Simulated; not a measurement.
# Te4Se2La2, a composed functional: a self-consistent calculation at fixed positions

Program: an electronic-structure code (development build), plane waves with its own PAW datasets. The cell is disordered. It was generated, and needn't be a real material.

## Input

Lengths are in Å, energies in eV and positions fractional. Keys for the starting density, mixing and convergence are left out.

```yaml
crystal:
  lattice:
    - [6.639341, 0.632136, -0.878724]
    - [0.716168, 6.607086, 0.170593]
    - [0.104749, 0.669015, 5.780201]
  atoms:
    - { symbol: Te, position: [0.821029, 0.375636, 0.988264] }
    - { symbol: Te, position: [0.527423, 0.76122, 0.033316] }
    - { symbol: Te, position: [0.090166, 0.893179, 0.092347] }
    - { symbol: Te, position: [0.774708, 0.49537, 0.463138] }
    - { symbol: Se, position: [0.383613, 0.420978, 0.874553] }
    - { symbol: Se, position: [0.378082, 0.726447, 0.502483] }
    - { symbol: La, position: [0.821148, 0.975225, 0.54905] }
    - { symbol: La, position: [0.254124, 0.252249, 0.386798] }
kpoints:
  mp_grid: { grid: [3, 3, 3], shift: [0.5, 0.0, 0.0] }
magnetization:
  spin_polarized: false
scf:
  occupations: { method: fermi_dirac, width: 0.0343 }
  lower_state_search: "off"
hamiltonian:
  pseudopotentials: { kind: paw }
  xc: { exchange: { rpw86: 0.25, b88: 0.75 }, correlation: lda }
basis:
  ecutwfc: 420
```

## Result

- Free energy: -52017.5343 eV per cell, -6502.1918 eV per atom (its zero depends on the PAW datasets)
- Energy extrapolated to zero smearing: -52017.5229 eV per cell
- Valence electrons: 118
- k-points at the start of the run: 14
- Spin: not polarised

Electrons near each atom are the smooth valence density's integral over a sphere (radii in Å: Te 1.40, Se 1.40, La 1.40). The spheres may overlap, only waves up to 11 Å⁻¹ are summed, and the values aren't ionic charges.

| Atom | Electrons |
|---|---|
| Te 1 | 14.12 |
| Te 2 | 14.11 |
| Te 3 | 14.17 |
| Te 4 | 14.20 |
| Se 5 | 14.99 |
| Se 6 | 15.01 |
| La 7 | 8.17 |
| La 8 | 8.16 |

Long-wave Fourier components of the smooth valence density, as the integral over the cell of the density times exp(-iG·r), in electrons:

| h k l | d, Å | Re | Im |
|---|---|---|---|
| 1 0 0 | 6.537 | -11.6 | 0.62 |
| 0 1 0 | 6.428 | -18.7 | 12.7 |
| 0 0 1 | 5.710 | 7.35 | -4.79 |
| 1 1 0 | 5.170 | 22.9 | -24.6 |
| 0 1 1 | 4.670 | 6.79 | -13.2 |
| 1 0 -1 | 4.615 | 1.20 | 7.54 |
| 1 -1 0 | 4.160 | 6.45 | 3.49 |
| 1 0 1 | 4.043 | 0.06 | -11.0 |
| 0 1 -1 | 3.956 | -6.80 | 5.43 |
| 1 1 1 | 3.887 | -5.65 | 3.59 |
| 1 1 -1 | 3.780 | 20.5 | -0.78 |
| 1 -1 -1 | 3.719 | 13.6 | -6.50 |
| 2 0 0 | 3.269 | -7.79 | 25.1 |
| 0 2 0 | 3.214 | -2.55 | 29.6 |

This state isn't known to be the ground state.
